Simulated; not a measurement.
# C2PtRb2, PBE: a self-consistent calculation at fixed positions

Program: an electronic-structure code (development build), plane waves with its own PAW datasets. The cell is strained, with displaced atoms. It was generated, and needn't be a real material.

## Input

Lengths are in Å, energies in eV and positions fractional. Keys for the starting density, mixing and convergence are left out.

```yaml
crystal:
  lattice:
    - [5.269722, -0.036497, -0.030026]
    - [-2.666468, 4.57618, 0.04301]
    - [-0.029219, 0.031459, 5.133238]
  atoms:
    - { symbol: C, position: [0.992146, 0.000283, 0.389073] }
    - { symbol: C, position: [0.994225, 0.98948, 0.634349] }
    - { symbol: Pt, position: [0.017996, 0.996337, 0.995301] }
    - { symbol: Rb, position: [0.335417, 0.679111, 0.275266] }
    - { symbol: Rb, position: [0.661727, 0.326761, 0.717753] }
kpoints:
  mp_grid: { grid: [4, 4, 4], shift: [0.0, 0.0, 0.0] }
magnetization:
  spin_polarized: false
scf:
  occupations: { method: cold, width: 0.0162 }
  lower_state_search: "off"
hamiltonian:
  pseudopotentials: { kind: paw }
  xc: pbe
basis:
  ecutwfc: 420
```

## Result

- Free energy: -19559.6145 eV per cell, -3911.9229 eV per atom (its zero depends on the PAW datasets)
- Energy extrapolated to zero smearing: -19559.6145 eV per cell
- Valence electrons: 44
- k-points at the start of the run: 36
- Spin: not polarised

Electrons near each atom are the smooth valence density's integral over a sphere (radii in Å: C 1.06, Pt 1.40, Rb 1.40). The spheres may overlap, only waves up to 11 Å⁻¹ are summed, and the values aren't ionic charges.

| Atom | Electrons |
|---|---|
| C 1 | 4.33 |
| C 2 | 4.50 |
| Pt 3 | 17.41 |
| Rb 4 | 7.49 |
| Rb 5 | 7.49 |

Long-wave Fourier components of the smooth valence density, as its integral over the cell times exp(-iG·r), in electrons:

| h k l | d, Å | Re | Im |
|---|---|---|---|
| 0 0 1 | 5.133 | 7.90 | 0.74 |
| 1 -1 0 | 4.589 | 14.3 | -2.09 |
| 0 1 0 | 4.557 | 15.4 | 0.64 |
| 1 0 0 | 4.535 | 14.4 | -1.41 |
| 1 -1 -1 | 3.449 | 0.77 | -2.40 |
| 0 1 1 | 3.429 | 17.6 | 0.85 |
| 1 0 -1 | 3.405 | 17.2 | -2.30 |
| 1 -1 1 | 3.394 | 17.3 | -0.63 |
| 1 0 1 | 3.392 | 1.00 | -1.12 |
| 0 1 -1 | 3.388 | 0.66 | -0.16 |
| 1 -2 0 | 2.648 | 20.2 | -1.28 |
| 2 -1 0 | 2.635 | 19.9 | -1.87 |
| 1 1 0 | 2.616 | 19.9 | -0.62 |
| 0 0 2 | 2.566 | 3.28 | 0.32 |

This state isn't known to be the ground state.
